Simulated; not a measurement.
# Se8C2P2, PBE: a self-consistent calculation at fixed positions

Program: an electronic-structure code (development build), plane waves with its own PAW datasets. The cell is a crystal's, with a point defect. It was generated, and needn't be a real material.

## Input

Lengths are in Å, energies in eV and positions fractional. Keys for the starting density, mixing and convergence are left out.

```yaml
crystal:
  lattice:
    - [6.041108, 0.025042, -0.09458]
    - [1.355657, 7.358158, 0.043549]
    - [0.227856, 1.813657, 8.264467]
  atoms:
    - { symbol: Se, position: [0.42076, 0.257135, 0.371078] }
    - { symbol: Se, position: [0.57416, 0.74682, 0.63855] }
    - { symbol: Se, position: [0.043652, 0.026328, 0.70647] }
    - { symbol: Se, position: [0.949294, 0.970885, 0.290664] }
    - { symbol: Se, position: [0.155524, 0.524268, 0.682259] }
    - { symbol: Se, position: [0.849697, 0.473762, 0.335746] }
    - { symbol: C, position: [0.991454, 0.006867, 0.999235] }
    - { symbol: P, position: [0.48842, 0.504105, 0.500686] }
    - { symbol: Se, position: [0.728518, 0.293616, 0.9797] }
    - { symbol: Se, position: [0.286561, 0.704989, 0.018787] }
    - { symbol: C, position: [0.733573, 0.248868, 0.247074] }
    - { symbol: P, position: [0.272804, 0.74109, 0.752664] }
kpoints:
  mp_grid: { grid: [3, 3, 2], shift: [0.5, 0.0, 0.5] }
magnetization:
  spin_polarized: true
scf:
  occupations: { method: fermi_dirac }
hamiltonian:
  pseudopotentials: { kind: paw }
  xc: pbe
total_charge: -1
basis:
  ecutwfc: 420
```

## Result

- Free energy: -45751.4625 eV per cell, -3812.6219 eV per atom (its zero depends on the PAW datasets)
- Energy extrapolated to zero smearing: -45751.3469 eV per cell
- Valence electrons: 147
- k-points at the start of the run: 9
- Spin: collinear, with every site's spin moment under 0.01 μB

Electrons near each atom are the smooth valence density's integral over a sphere (radii in Å: Se 1.40, C 1.06, P 1.39). The spheres may overlap, only waves up to 11 Å⁻¹ are summed, and the values aren't ionic charges.

| Atom | Electrons |
|---|---|
| Se 1 | 14.88 |
| Se 2 | 15.23 |
| Se 3 | 14.92 |
| Se 4 | 14.78 |
| Se 5 | 15.20 |
| Se 6 | 14.82 |
| C 7 | 3.06 |
| P 8 | 4.30 |
| Se 9 | 14.76 |
| Se 10 | 14.96 |
| C 11 | 3.40 |
| P 12 | 5.48 |

Long-wave Fourier components of the smooth valence density, as its integral over the cell times exp(-iG·r), in electrons:

| h k l | d, Å | Re | Im |
|---|---|---|---|
| 0 0 1 | 8.251 | -12.4 | 2.12 |
| 0 1 0 | 7.168 | -9.81 | 0.56 |
| 0 1 1 | 6.129 | -18.7 | -0.08 |
| 1 0 0 | 5.935 | 11.9 | -0.26 |
| 1 1 0 | 5.060 | 40.7 | -0.13 |
| 0 1 -1 | 4.898 | 27.6 | 1.39 |
| 1 0 -1 | 4.887 | -17.5 | 0.50 |
| 1 0 1 | 4.752 | 24.3 | -0.41 |
| 1 1 1 | 4.592 | 42.2 | -0.40 |
| 1 -1 0 | 4.202 | -2.53 | 3.24 |
| 0 0 2 | 4.125 | -14.4 | 1.57 |
| 1 1 -1 | 4.080 | 23.0 | -0.70 |
| 1 -1 -1 | 3.997 | -0.21 | 2.39 |
| 0 1 2 | 3.979 | 18.1 | -4.18 |

This state isn't known to be the ground state.
